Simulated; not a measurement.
# Eu2RbH6, PBE +U: a self-consistent calculation at fixed positions

Program: an electronic-structure code (development build), plane waves with its own PAW datasets. The cell is a known structure type with other elements put in, at an estimated volume. It was generated, and needn't be a real material.

## Input

Lengths are in Å, energies in eV and positions fractional. Keys for the starting density, mixing and convergence are left out.

```yaml
crystal:
  lattice:
    - [5.91089367, 0.0, 0.0]
    - [-2.95544633, 5.11898696, 0.0]
    - [0.0, 0.0, 4.4017289]
  atoms:
    - { symbol: Eu, position: [0.3333, 0.6667, 0.2641], spin: 7.0 }
    - { symbol: Eu, position: [0.6667, 0.3333, 0.7359], spin: 7.0 }
    - { symbol: Rb, position: [0.0, 0.0, 0.0] }
    - { symbol: H, position: [0.8221, 0.1779, 0.243] }
    - { symbol: H, position: [0.8221, 0.6442, 0.243] }
    - { symbol: H, position: [0.3558, 0.1779, 0.243] }
    - { symbol: H, position: [0.1779, 0.8221, 0.757] }
    - { symbol: H, position: [0.6442, 0.8221, 0.757] }
    - { symbol: H, position: [0.1779, 0.3558, 0.757] }
kpoints:
  mp_grid: { grid: [4, 4, 4], shift: [0.0, 0.0, 0.0] }
magnetization:
  spin_polarized: true
scf:
  occupations: { method: tetrahedron }
hamiltonian:
  pseudopotentials: { kind: paw }
  xc: pbe
  hubbard:
    projectors: all-electron-ortho-atomic
    sites: [{ species: Eu, l: f, u: 7.31, j: 0.79 }]
total_charge: -2
basis:
  ecutwfc: 420
```

## Result

- Free energy: -20877.8812 eV per cell, -2319.7646 eV per atom (its zero depends on the PAW datasets)
- Valence electrons: 51
- k-points at the start of the run: 24
- Spin: collinear
- Total spin moment of the cell: about 15.0 μB

Electrons near each atom are the smooth valence density's integral over a sphere (radii in Å: Eu 1.40, Rb 1.40, H 0.66). The spheres may overlap, only waves up to 11 Å⁻¹ are summed, and the values aren't ionic charges. The spin moments are the program's own, from other spheres that don't overlap.

| Atom | Electrons | Spin moment, μB |
|---|---|---|
| Eu 1 | 14.95 | 6.93 |
| Eu 2 | 14.95 | 6.93 |
| Rb 3 | 7.89 | 0.00 |
| H 4 | 0.65 | -0.02 |
| H 5 | 0.65 | -0.02 |
| H 6 | 0.65 | -0.02 |
| H 7 | 0.65 | -0.02 |
| H 8 | 0.65 | -0.02 |
| H 9 | 0.65 | -0.02 |

Long-wave Fourier components of the smooth valence density, as its integral over the cell times exp(-iG·r), in electrons:

| h k l | d, Å | Re | Im |
|---|---|---|---|
| 1 0 0 | 5.119 | -6.46 | 0.00 |
| 0 1 0 | 5.119 | -6.46 | 0.00 |
| 1 -1 0 | 5.119 | -6.47 | 0.00 |
| 0 0 1 | 4.402 | 4.04 | 0.00 |
| 0 1 1 | 3.337 | 22.3 | 0.00 |
| 0 1 -1 | 3.337 | -10.9 | 0.00 |
| 1 0 1 | 3.337 | -10.9 | 0.00 |
| 1 0 -1 | 3.337 | 22.3 | 0.00 |
| 1 -1 1 | 3.337 | 22.3 | 0.00 |
| 1 -1 -1 | 3.337 | -10.9 | 0.00 |
| 1 1 0 | 2.955 | 22.0 | 0.00 |
| 2 -1 0 | 2.955 | 22.0 | 0.00 |
| 1 -2 0 | 2.955 | 22.0 | 0.00 |
| 2 0 0 | 2.559 | -7.10 | 0.00 |

This state isn't known to be the ground state.
